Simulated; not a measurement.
# NBrH3, a composed functional: a self-consistent calculation at fixed positions

Program: an electronic-structure code (development build), plane waves with its own PAW datasets. The cell is a crystal's, with a point defect. It was generated, and needn't be a real material.

## Input

Lengths are in Å, energies in eV and positions fractional. Keys for the starting density, mixing and convergence are left out.

```yaml
crystal:
  lattice:
    - [4.078353, 0.026643, -0.047375]
    - [0.026643, 3.938019, -0.011121]
    - [-0.047375, -0.011121, 4.026332]
  atoms:
    - { symbol: "N", position: [0.99357, 0.999328, 0.011463] }
    - { symbol: Br, position: [0.481564, 0.512059, 0.461436] }
    - { symbol: H, position: [0.14047, 0.166202, 0.121369] }
    - { symbol: H, position: [0.83319, 0.866131, 0.143727] }
    - { symbol: H, position: [0.863627, 0.113821, 0.840937] }
kpoints:
  mp_grid: { grid: [5, 5, 5], shift: [0.5, 0.0, 0.0] }
magnetization:
  spin_polarized: false
scf:
  occupations: { method: fermi_dirac, width: 0.0158 }
  lower_state_search: "off"
hamiltonian:
  pseudopotentials: { kind: paw }
  xc: { exchange: { rpw86: 0.8, pbe: 0.2 }, correlation: vwn5 }
basis:
  ecutwfc: 420
```

## Result

- Free energy: -3295.5469 eV per cell, -659.1094 eV per atom (its zero depends on the PAW datasets)
- Energy extrapolated to zero smearing: -3295.5434 eV per cell
- Valence electrons: 15
- k-points at the start of the run: 63
- Spin: not polarised

Electrons near each atom are the smooth valence density's integral over a sphere (radii in Å: N 1.02, Br 1.40, H 0.66). The spheres may overlap, only waves up to 11 Å⁻¹ are summed, and the values aren't ionic charges.

| Atom | Electrons |
|---|---|
| N 1 | 5.46 |
| Br 2 | 5.89 |
| H 3 | 1.01 |
| H 4 | 0.98 |
| H 5 | 1.07 |

Long-wave Fourier components of the smooth valence density, as its integral over the cell times exp(-iG·r), in electrons:

| h k l | d, Å | Re | Im |
|---|---|---|---|
| 1 0 0 | 4.077 | 1.08 | 0.22 |
| 0 0 1 | 4.026 | 1.26 | -1.72 |
| 0 1 0 | 3.938 | 1.20 | -0.16 |
| 1 0 -1 | 2.899 | 6.85 | 0.38 |
| 1 1 0 | 2.851 | 6.11 | 0.34 |
| 1 0 1 | 2.832 | 6.06 | 0.85 |
| 0 1 -1 | 2.822 | 6.06 | -0.68 |
| 1 -1 0 | 2.814 | 6.77 | 1.30 |
| 0 1 1 | 2.807 | 6.63 | -0.18 |
| 1 1 -1 | 2.349 | 1.36 | 0.04 |
| 1 -1 -1 | 2.320 | 1.91 | 1.37 |
| 1 1 1 | 2.305 | 1.39 | 0.10 |
| 1 -1 1 | 2.293 | 1.68 | -0.94 |
| 2 0 0 | 2.039 | 2.77 | 0.75 |

This state isn't known to be the ground state.
